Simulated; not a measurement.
# AgSbLi2, PBEsol: a self-consistent calculation at fixed positions

Program: an electronic-structure code (development build), plane waves with its own PAW datasets. The cell matches entry 1509445 of the Crystallography Open Database, at 1.003 times its volume per atom.

## Input

Lengths are in Å, energies in eV and positions fractional. Keys for the starting density, mixing and convergence are left out.

```yaml
crystal:
  lattice:
    - [0.0, 3.294371, 3.294371]
    - [3.294371, 0.0, 3.294371]
    - [3.294371, 3.294371, 0.0]
  atoms:
    - { symbol: Ag, position: [0.75, 0.75, 0.75], spin: 0.25 }
    - { symbol: Sb, position: [0.0, 0.0, 0.0], spin: 0.25 }
    - { symbol: Li, position: [0.25, 0.25, 0.25], spin: 0.25 }
    - { symbol: Li, position: [0.5, 0.5, 0.5], spin: 0.25 }
kpoints:
  mp_grid: { grid: [5, 5, 5], shift: [0.0, 0.0, 0.0] }
magnetization:
  spin_polarized: true
scf:
  occupations: { method: fermi_dirac, width: 0.0745 }
hamiltonian:
  pseudopotentials: { kind: paw }
  xc: pbesol
basis:
  ecutwfc: 420
total_charge: 1.0
```

## Result

- Free energy: -14347.2945 eV per cell, -3586.8236 eV per atom (its zero depends on the PAW datasets)
- Energy extrapolated to zero smearing: -14347.2849 eV per cell
- Valence electrons: 39
- k-points at the start of the run: 10
- Spin: collinear, with every site's spin moment under 0.01 μB

Electrons near each atom are the smooth valence density's integral over a sphere (radii in Å: Ag 1.40, Sb 1.40, Li 1.40). The spheres may overlap, only waves up to 11 Å⁻¹ are summed, and the values aren't ionic charges.

| Atom | Electrons |
|---|---|
| Ag 1 | 17.95 |
| Sb 2 | 12.95 |
| Li 3 | 2.57 |
| Li 4 | 2.49 |

Long-wave Fourier components of the smooth valence density, as its integral over the cell times exp(-iG·r), in electrons:

| h k l | d, Å | Re | Im |
|---|---|---|---|
| 1 1 1 | 3.804 | 8.42 | -12.5 |
| 0 0 1 | 3.804 | 8.42 | 12.5 |
| 0 1 0 | 3.804 | 8.42 | 12.5 |
| 1 0 0 | 3.804 | 8.42 | 12.5 |
| 0 1 1 | 3.294 | -3.90 | 0.00 |
| 1 0 1 | 3.294 | -3.90 | 0.00 |
| 1 1 0 | 3.294 | -3.90 | 0.00 |
| 1 2 1 | 2.329 | 20.1 | 0.00 |
| 2 1 1 | 2.329 | 20.1 | 0.00 |
| 0 1 -1 | 2.329 | 20.1 | 0.00 |
| 1 0 -1 | 2.329 | 20.1 | 0.00 |
| 1 1 2 | 2.329 | 20.1 | 0.00 |
| 1 -1 0 | 2.329 | 20.1 | 0.00 |
| 0 1 2 | 1.987 | 4.29 | -6.73 |

This state isn't known to be the ground state.
